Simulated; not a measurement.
# K2Sb2Al2O7, r2SCAN: a self-consistent calculation at fixed positions

Program: an electronic-structure code (development build), plane waves with its own PAW datasets. The cell is a slab in vacuum. It was generated, and needn't be a real material.

## Input

Lengths are in Å, energies in eV and positions fractional. Keys for the starting density, mixing and convergence are left out.

```yaml
crystal:
  lattice:
    - [5.583496, 0.0, 0.0]
    - [-2.795942, 9.297265, 0.0]
    - [0.0, 0.0, 14.825205]
  atoms:
    - { symbol: K, position: [0.945028, 0.39862, 0.203721] }
    - { symbol: K, position: [0.454538, 0.361307, 0.066403] }
    - { symbol: Sb, position: [0.779166, 0.064914, 0.082114] }
    - { symbol: Sb, position: [0.590411, 0.671676, 0.190411] }
    - { symbol: Al, position: [0.259045, 0.019882, 0.203449] }
    - { symbol: Al, position: [0.11475, 0.712618, 0.087882] }
    - { symbol: O, position: [0.876591, 0.255627, 0.039895] }
    - { symbol: O, position: [0.567189, 0.120535, 0.171645] }
    - { symbol: O, position: [0.061952, 0.112782, 0.177776] }
    - { symbol: O, position: [0.491911, 0.482142, 0.246818] }
    - { symbol: O, position: [0.316818, 0.615596, 0.112211] }
    - { symbol: O, position: [0.798212, 0.597899, 0.102457] }
    - { symbol: O, position: [0.208345, 0.869618, 0.143553] }
kpoints:
  mp_grid: { grid: [4, 2, 1], shift: [0.5, 0.5, 0.0] }
magnetization:
  spin_polarized: false
scf:
  occupations: { method: gaussian, width: 0.2264 }
  lower_state_search: "off"
hamiltonian:
  pseudopotentials: { kind: paw }
  xc: r2scan
basis:
  ecutwfc: 500
```

## Result

- Free energy: -21148.4087 eV per cell, -1626.8007 eV per atom (its zero depends on the PAW datasets)
- Energy extrapolated to zero smearing: -21148.4087 eV per cell
- Valence electrons: 96
- k-points at the start of the run: 4
- Spin: not polarised

Electrons near each atom are the smooth valence density's integral over a sphere (radii in Å: K 1.40, Sb 1.40, Al 1.40, O 0.95). The spheres may overlap, only waves up to 11 Å⁻¹ are summed, and the values aren't ionic charges.

| Atom | Electrons |
|---|---|
| K 1 | 7.84 |
| K 2 | 7.84 |
| Sb 3 | 13.50 |
| Sb 4 | 13.62 |
| Al 5 | 4.26 |
| Al 6 | 3.94 |
| O 7 | 5.67 |
| O 8 | 5.79 |
| O 9 | 5.79 |
| O 10 | 5.61 |
| O 11 | 5.89 |
| O 12 | 5.76 |
| O 13 | 5.90 |

Long-wave Fourier components of the smooth valence density, as its integral over the cell times exp(-iG·r), in electrons:

| h k l | d, Å | Re | Im |
|---|---|---|---|
| 0 0 1 | 14.825 | 55.9 | -67.0 |
| 0 1 0 | 9.297 | -6.69 | -5.61 |
| 0 1 1 | 7.877 | 2.18 | 0.46 |
| 0 1 -1 | 7.877 | 0.14 | -13.8 |
| 0 0 2 | 7.413 | -11.5 | -63.7 |
| 0 1 2 | 5.796 | 8.22 | -10.8 |
| 0 1 -2 | 5.796 | 8.01 | -7.76 |
| 1 -1 0 | 5.348 | 4.70 | 12.5 |
| 1 0 0 | 5.347 | -7.89 | 15.4 |
| 1 -1 1 | 5.031 | 5.03 | 2.44 |
| 1 -1 -1 | 5.031 | -8.75 | 15.0 |
| 1 0 1 | 5.030 | 6.97 | 19.4 |
| 1 0 -1 | 5.030 | -8.82 | 3.19 |
| 0 0 3 | 4.942 | -32.1 | -18.2 |

This state isn't known to be the ground state.
